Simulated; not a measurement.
# Pt4Ga4, PBE: a self-consistent calculation at fixed positions

Program: an electronic-structure code (development build), plane waves with its own PAW datasets. The cell is a known structure type with other elements put in, then strained and with its atoms displaced. It was generated, and needn't be a real material.

## Input

Lengths are in Å, energies in eV and positions fractional. Keys for the starting density, mixing and convergence are left out.

```yaml
crystal:
  lattice:
    - [6.450055, -0.036556, 0.022969]
    - [-0.03448, 5.719568, -0.132231]
    - [0.013951, -0.085152, 3.577809]
  atoms:
    - { symbol: Pt, position: [0.198192, 0.015828, 0.256852] }
    - { symbol: Pt, position: [0.795446, 0.994932, 0.756975] }
    - { symbol: Pt, position: [0.69136, 0.47256, 0.745885] }
    - { symbol: Pt, position: [0.300127, 0.519973, 0.262481] }
    - { symbol: Ga, position: [0.58467, 0.190158, 0.238599] }
    - { symbol: Ga, position: [0.414629, 0.818933, 0.752228] }
    - { symbol: Ga, position: [0.088445, 0.317251, 0.743593] }
    - { symbol: Ga, position: [0.893608, 0.685687, 0.240096] }
kpoints:
  mp_grid: { grid: [3, 3, 5], shift: [0.0, 0.0, 0.0] }
magnetization:
  spin_polarized: false
scf:
  occupations: { method: fermi_dirac }
  lower_state_search: "off"
hamiltonian:
  pseudopotentials: { kind: paw }
  xc: pbe
basis:
  ecutwfc: 420
```

## Result

- Free energy: -65228.7240 eV per cell, -8153.5905 eV per atom (its zero depends on the PAW datasets)
- Energy extrapolated to zero smearing: -65228.6703 eV per cell
- Valence electrons: 124
- k-points at the start of the run: 23
- Spin: not polarised

Electrons near each atom are the smooth valence density's integral over a sphere (radii in Å: Pt 1.40, Ga 1.40). The spheres may overlap, only waves up to 11 Å⁻¹ are summed, and the values aren't ionic charges.

| Atom | Electrons |
|---|---|
| Pt 1 | 17.09 |
| Pt 2 | 17.14 |
| Pt 3 | 17.12 |
| Pt 4 | 17.08 |
| Ga 5 | 12.40 |
| Ga 6 | 12.28 |
| Ga 7 | 12.29 |
| Ga 8 | 12.22 |

Long-wave Fourier components of the smooth valence density, as its integral over the cell times exp(-iG·r), in electrons:

| h k l | d, Å | Re | Im |
|---|---|---|---|
| 1 0 0 | 6.450 | -2.13 | 0.94 |
| 0 1 0 | 5.715 | 0.09 | -1.95 |
| 1 -1 0 | 4.302 | 2.44 | 0.30 |
| 1 1 0 | 4.253 | 4.26 | -0.35 |
| 0 0 1 | 3.575 | -0.24 | 0.07 |
| 2 0 0 | 3.225 | -21.5 | -0.97 |
| 1 0 1 | 3.136 | -22.8 | 1.96 |
| 1 0 -1 | 3.117 | 22.3 | 2.74 |
| 0 1 -1 | 3.097 | -0.37 | -0.06 |
| 0 1 1 | 2.969 | 3.06 | 0.78 |
| 0 2 0 | 2.857 | 16.2 | 0.46 |
| 2 -1 0 | 2.822 | 31.6 | 1.46 |
| 1 -1 1 | 2.805 | -27.0 | -3.30 |
| 2 1 0 | 2.795 | -31.6 | -0.59 |

This state isn't known to be the ground state.
